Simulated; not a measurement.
# LiRe, r2SCAN: a self-consistent calculation at fixed positions

Program: an electronic-structure code (development build), plane waves with its own PAW datasets. The cell is a known structure type with other elements put in, at an estimated volume. It was generated, and needn't be a real material.

## Input

Lengths are in Å, energies in eV and positions fractional. Keys for the starting density, mixing and convergence are left out.

```yaml
crystal:
  lattice:
    - [0.0, 2.31560982, 2.31560982]
    - [2.31560982, 0.0, 2.31560982]
    - [2.31560982, 2.31560982, 0.0]
  atoms:
    - { symbol: Li, position: [0.0, 0.0, 0.0] }
    - { symbol: Re, position: [0.5, 0.5, 0.5] }
kpoints:
  mp_grid: { grid: [7, 7, 7], shift: [0.0, 0.0, 0.0] }
magnetization:
  spin_polarized: false
scf:
  occupations: { method: fermi_dirac }
  lower_state_search: "off"
hamiltonian:
  pseudopotentials: { kind: paw }
  xc: r2scan
basis:
  ecutwfc: 500
```

## Result

- Free energy: -11082.7864 eV per cell, -5541.3932 eV per atom (its zero depends on the PAW datasets)
- Energy extrapolated to zero smearing: -11082.7657 eV per cell
- Valence electrons: 18
- k-points at the start of the run: 20
- Spin: not polarised

Electrons near each atom are the smooth valence density's integral over a sphere (radii in Å: Li 1.40, Re 1.40). The spheres may overlap, only waves up to 11 Å⁻¹ are summed, and the values aren't ionic charges.

| Atom | Electrons |
|---|---|
| Li 1 | 4.64 |
| Re 2 | 13.41 |

Long-wave Fourier components of the smooth valence density, as its integral over the cell times exp(-iG·r), in electrons:

| h k l | d, Å | Re | Im |
|---|---|---|---|
| 0 0 1 | 2.674 | -5.32 | 0.00 |
| 0 1 0 | 2.674 | -5.32 | 0.00 |
| 1 0 0 | 2.674 | -5.32 | 0.00 |
| 1 1 1 | 2.674 | -5.32 | 0.00 |
| 0 1 1 | 2.316 | 7.44 | 0.00 |
| 1 0 1 | 2.316 | 7.44 | 0.00 |
| 1 1 0 | 2.316 | 7.44 | 0.00 |
| 1 2 1 | 1.637 | 4.25 | 0.00 |
| 2 1 1 | 1.637 | 4.25 | 0.00 |
| 0 1 -1 | 1.637 | 4.25 | 0.00 |
| 1 0 -1 | 1.637 | 4.25 | 0.00 |
| 1 1 2 | 1.637 | 4.25 | 0.00 |
| 1 -1 0 | 1.637 | 4.25 | 0.00 |
| 0 1 2 | 1.396 | -0.72 | 0.00 |

This state isn't known to be the ground state.
